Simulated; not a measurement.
# CuV2O6, PBEsol: a self-consistent calculation at fixed positions

Program: an electronic-structure code (development build), plane waves with its own PAW datasets. The cell is a known structure type with other elements put in, at an estimated volume. It was generated, and needn't be a real material.

## Input

Lengths are in Å, energies in eV and positions fractional. Keys for the starting density, mixing and convergence are left out.

```yaml
crystal:
  lattice:
    - [0.0, 3.57079996, 0.0]
    - [4.7108505, -1.78540048, 0.0]
    - [2.47739044, 0.0, -6.2731572]
  atoms:
    - { symbol: Cu, position: [0.0, 0.0, 0.0] }
    - { symbol: V, position: [0.8148, 0.6126, 0.6554] }
    - { symbol: V, position: [0.2022, 0.3874, 0.3446] }
    - { symbol: O, position: [0.673, 0.308, 0.89] }
    - { symbol: O, position: [0.365, 0.692, 0.11] }
    - { symbol: O, position: [0.978, 0.93, 0.723] }
    - { symbol: O, position: [0.048, 0.07, 0.277] }
    - { symbol: O, position: [0.708, 0.384, 0.436] }
    - { symbol: O, position: [0.324, 0.616, 0.564] }
kpoints:
  mp_grid: { grid: [5, 4, 3], shift: [0.5, 0.0, 0.0] }
magnetization:
  spin_polarized: false
scf:
  occupations: { method: fermi_dirac }
  lower_state_search: "off"
hamiltonian:
  pseudopotentials: { kind: paw }
  xc: pbesol
basis:
  ecutwfc: 420
```

## Result

- Free energy: -15726.0383 eV per cell, -1747.3376 eV per atom (its zero depends on the PAW datasets)
- Energy extrapolated to zero smearing: -15725.9716 eV per cell
- Valence electrons: 81
- k-points at the start of the run: 31
- Spin: not polarised

Electrons near each atom are the smooth valence density's integral over a sphere (radii in Å: Cu 1.40, V 1.40, O 0.95). The spheres may overlap, only waves up to 11 Å⁻¹ are summed, and the values aren't ionic charges.

| Atom | Electrons |
|---|---|
| Cu 1 | 18.38 |
| V 2 | 13.99 |
| V 3 | 13.99 |
| O 4 | 5.61 |
| O 5 | 5.61 |
| O 6 | 5.62 |
| O 7 | 5.62 |
| O 8 | 5.71 |
| O 9 | 5.71 |

Long-wave Fourier components of the smooth valence density, as its integral over the cell times exp(-iG·r), in electrons:

| h k l | d, Å | Re | Im |
|---|---|---|---|
| 0 0 1 | 6.273 | 1.28 | 0.00 |
| 0 1 1 | 4.438 | 15.9 | 0.00 |
| 0 1 0 | 4.381 | -0.96 | 0.00 |
| 1 -1 0 | 3.307 | 21.4 | -0.09 |
| 1 0 0 | 3.307 | 21.4 | -0.09 |
| 0 1 2 | 3.158 | 30.6 | 0.00 |
| 0 0 2 | 3.137 | 7.76 | 0.00 |
| 1 -1 -1 | 3.108 | -7.30 | 1.54 |
| 1 0 1 | 3.108 | -7.30 | 1.54 |
| 0 1 -1 | 3.098 | 33.7 | 0.00 |
| 1 0 -1 | 2.771 | 23.8 | -0.58 |
| 1 -1 1 | 2.771 | 23.8 | -0.59 |
| 1 -1 -2 | 2.452 | 3.15 | 1.52 |
| 1 0 2 | 2.452 | 3.15 | 1.52 |

This state isn't known to be the ground state.
